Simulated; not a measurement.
# Yb8Bi4, a composed functional +U: a self-consistent calculation at fixed positions

Program: an electronic-structure code (development build), plane waves with its own PAW datasets. The cell is a known structure type with other elements put in, at an estimated volume. It was generated, and needn't be a real material.

## Input

Lengths are in Å, energies in eV and positions fractional. Keys for the starting density, mixing and convergence are left out.

```yaml
crystal:
  lattice:
    - [7.212213, 0.0, 0.0]
    - [0.0, 5.266504, 0.0]
    - [0.0, 0.0, 9.814485]
  atoms:
    - { symbol: Yb, position: [0.1693, 0.25, 0.0672] }
    - { symbol: Yb, position: [0.3307, 0.75, 0.5672] }
    - { symbol: Yb, position: [0.6693, 0.25, 0.4328] }
    - { symbol: Yb, position: [0.8307, 0.75, 0.9328] }
    - { symbol: Yb, position: [0.0318, 0.25, 0.6991] }
    - { symbol: Yb, position: [0.4682, 0.75, 0.1991] }
    - { symbol: Yb, position: [0.5318, 0.25, 0.8009] }
    - { symbol: Yb, position: [0.9682, 0.75, 0.3009] }
    - { symbol: Bi, position: [0.2271, 0.25, 0.3888] }
    - { symbol: Bi, position: [0.2729, 0.75, 0.8888] }
    - { symbol: Bi, position: [0.7271, 0.25, 0.1112] }
    - { symbol: Bi, position: [0.7729, 0.75, 0.6112] }
kpoints:
  mp_grid: { grid: [3, 4, 2], shift: [0.0, 0.0, 0.5] }
magnetization:
  spin_polarized: false
scf:
  occupations: { method: gaussian, width: 0.2607 }
hamiltonian:
  pseudopotentials: { kind: paw }
  xc: { exchange: { b88: 0.63, pbe: 0.37 }, correlation: pbe }
  hubbard:
    projectors: all-electron-ortho-atomic
    sites: [{ species: Yb, l: f, u_eff: 6.95 }]
basis:
  ecutwfc: 420
```

## Result

- Free energy: -160234.6384 eV per cell, -13352.8865 eV per atom (its zero depends on the PAW datasets)
- Energy extrapolated to zero smearing: -160234.4846 eV per cell
- Valence electrons: 252
- k-points at the start of the run: 6
- Spin: not polarised

Electrons near each atom are the smooth valence density's integral over a sphere (radii in Å: Yb 1.40, Bi 1.40). The spheres may overlap, only waves up to 11 Å⁻¹ are summed, and the values aren't ionic charges.

| Atom | Electrons |
|---|---|
| Yb 1 | 22.14 |
| Yb 2 | 22.14 |
| Yb 3 | 22.14 |
| Yb 4 | 22.14 |
| Yb 5 | 22.10 |
| Yb 6 | 22.10 |
| Yb 7 | 22.10 |
| Yb 8 | 22.10 |
| Bi 9 | 13.01 |
| Bi 10 | 13.01 |
| Bi 11 | 13.01 |
| Bi 12 | 13.01 |

Eigenvalues of the Hubbard occupation matrices (for one spin):

- Yb 1 4f: 1.00 1.00 1.00 1.00 1.00 1.00 1.00
- Yb 2 4f: 1.00 1.00 1.00 1.00 1.00 1.00 1.00
- Yb 3 4f: 1.00 1.00 1.00 1.00 1.00 1.00 1.00
- Yb 4 4f: 1.00 1.00 1.00 1.00 1.00 1.00 1.00
- Yb 5 4f: 1.00 1.00 1.00 1.00 1.00 1.00 1.00
- Yb 6 4f: 1.00 1.00 1.00 1.00 1.00 1.00 1.00
- Yb 7 4f: 1.00 1.00 1.00 1.00 1.00 1.00 1.00
- Yb 8 4f: 1.00 1.00 1.00 1.00 1.00 1.00 1.00

Long-wave Fourier components of the smooth valence density, as its integral over the cell times exp(-iG·r), in electrons:

| h k l | d, Å | Re | Im |
|---|---|---|---|
| 1 0 1 | 5.812 | 6.03 | 0.00 |
| 1 0 -1 | 5.812 | 6.03 | 0.00 |
| 0 0 2 | 4.907 | -3.22 | 0.00 |
| 0 1 1 | 4.641 | 14.2 | 0.00 |
| 0 1 -1 | 4.641 | -14.2 | 0.00 |
| 1 0 2 | 4.057 | -18.4 | 0.00 |
| 1 0 -2 | 4.057 | 18.4 | 0.00 |
| 1 1 1 | 3.902 | -24.5 | 0.00 |
| 1 1 -1 | 3.902 | -24.5 | 0.00 |
| 1 -1 1 | 3.902 | 24.5 | 0.00 |
| 1 -1 -1 | 3.902 | 24.5 | 0.00 |
| 2 0 0 | 3.606 | -7.87 | 0.00 |
| 2 0 1 | 3.385 | -5.21 | 0.00 |
| 2 0 -1 | 3.385 | 5.21 | 0.00 |

This state isn't known to be the ground state.
